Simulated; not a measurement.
# Zn2C2O6, PBE: a self-consistent calculation at fixed positions

Program: an electronic-structure code (development build), plane waves with its own PAW datasets. The cell matches entry 9000099 of the Crystallography Open Database, at 1.009 times its volume per atom.

## Input

Lengths are in Å, energies in eV and positions fractional. Keys for the starting density, mixing and convergence are left out.

```yaml
crystal:
  lattice:
    - [4.666987, 0.0, 0.0]
    - [-2.333493, 4.041736, 0.0]
    - [-2.333493, 1.347245, 5.023601]
  atoms:
    - { symbol: Zn, position: [0.0, 0.0, 0.0] }
    - { symbol: Zn, position: [0.5, 0.5, 0.5] }
    - { symbol: C, position: [0.25, 0.75, 0.75] }
    - { symbol: C, position: [0.75, 0.25, 0.25] }
    - { symbol: O, position: [0.5264, 0.75, 0.75] }
    - { symbol: O, position: [0.25, 0.0264, 0.75] }
    - { symbol: O, position: [0.9736, 0.4736, 0.75] }
    - { symbol: O, position: [0.4736, 0.25, 0.25] }
    - { symbol: O, position: [0.75, 0.9736, 0.25] }
    - { symbol: O, position: [0.0264, 0.5264, 0.25] }
kpoints:
  mp_grid: { grid: [5, 5, 4], shift: [0.0, 0.0, 0.5] }
magnetization:
  spin_polarized: false
scf:
  occupations: { method: fermi_dirac }
  lower_state_search: "off"
hamiltonian:
  pseudopotentials: { kind: paw }
  xc: pbe
basis:
  ecutwfc: 420
```

## Result

- Free energy: -10543.7579 eV per cell, -1054.3758 eV per atom (its zero depends on the PAW datasets)
- Energy extrapolated to zero smearing: -10543.7579 eV per cell
- Valence electrons: 68
- k-points at the start of the run: 30
- Spin: not polarised

Electrons near each atom are the smooth valence density's integral over a sphere (radii in Å: Zn 1.40, C 1.06, O 0.95). The spheres may overlap, only waves up to 11 Å⁻¹ are summed, and the values aren't ionic charges.

| Atom | Electrons |
|---|---|
| Zn 1 | 11.38 |
| Zn 2 | 11.38 |
| C 3 | 5.90 |
| C 4 | 5.90 |
| O 5 | 5.98 |
| O 6 | 5.98 |
| O 7 | 5.98 |
| O 8 | 5.98 |
| O 9 | 5.98 |
| O 10 | 5.98 |

Long-wave Fourier components of the smooth valence density, as its integral over the cell times exp(-iG·r), in electrons:

| h k l | d, Å | Re | Im |
|---|---|---|---|
| 1 0 -1 | 3.562 | 6.91 | 0.00 |
| 1 -1 0 | 3.562 | 6.91 | 0.00 |
| 0 1 1 | 3.562 | 6.91 | 0.00 |
| 1 0 1 | 2.756 | 25.2 | 0.00 |
| 1 -1 -2 | 2.756 | 25.2 | 0.00 |
| 0 1 -1 | 2.756 | 25.2 | 0.00 |
| 0 0 2 | 2.512 | -11.6 | 0.00 |
| 1 1 0 | 2.333 | 8.01 | 0.00 |
| 1 -2 -1 | 2.333 | 8.01 | 0.00 |
| 2 -1 -1 | 2.333 | 8.01 | 0.00 |
| 1 1 1 | 2.116 | 15.0 | 0.00 |
| 1 1 -1 | 2.116 | -15.0 | 0.00 |
| 1 -2 0 | 2.116 | 15.0 | 0.00 |
| 1 -2 -2 | 2.116 | -15.0 | 0.00 |

This state isn't known to be the ground state.
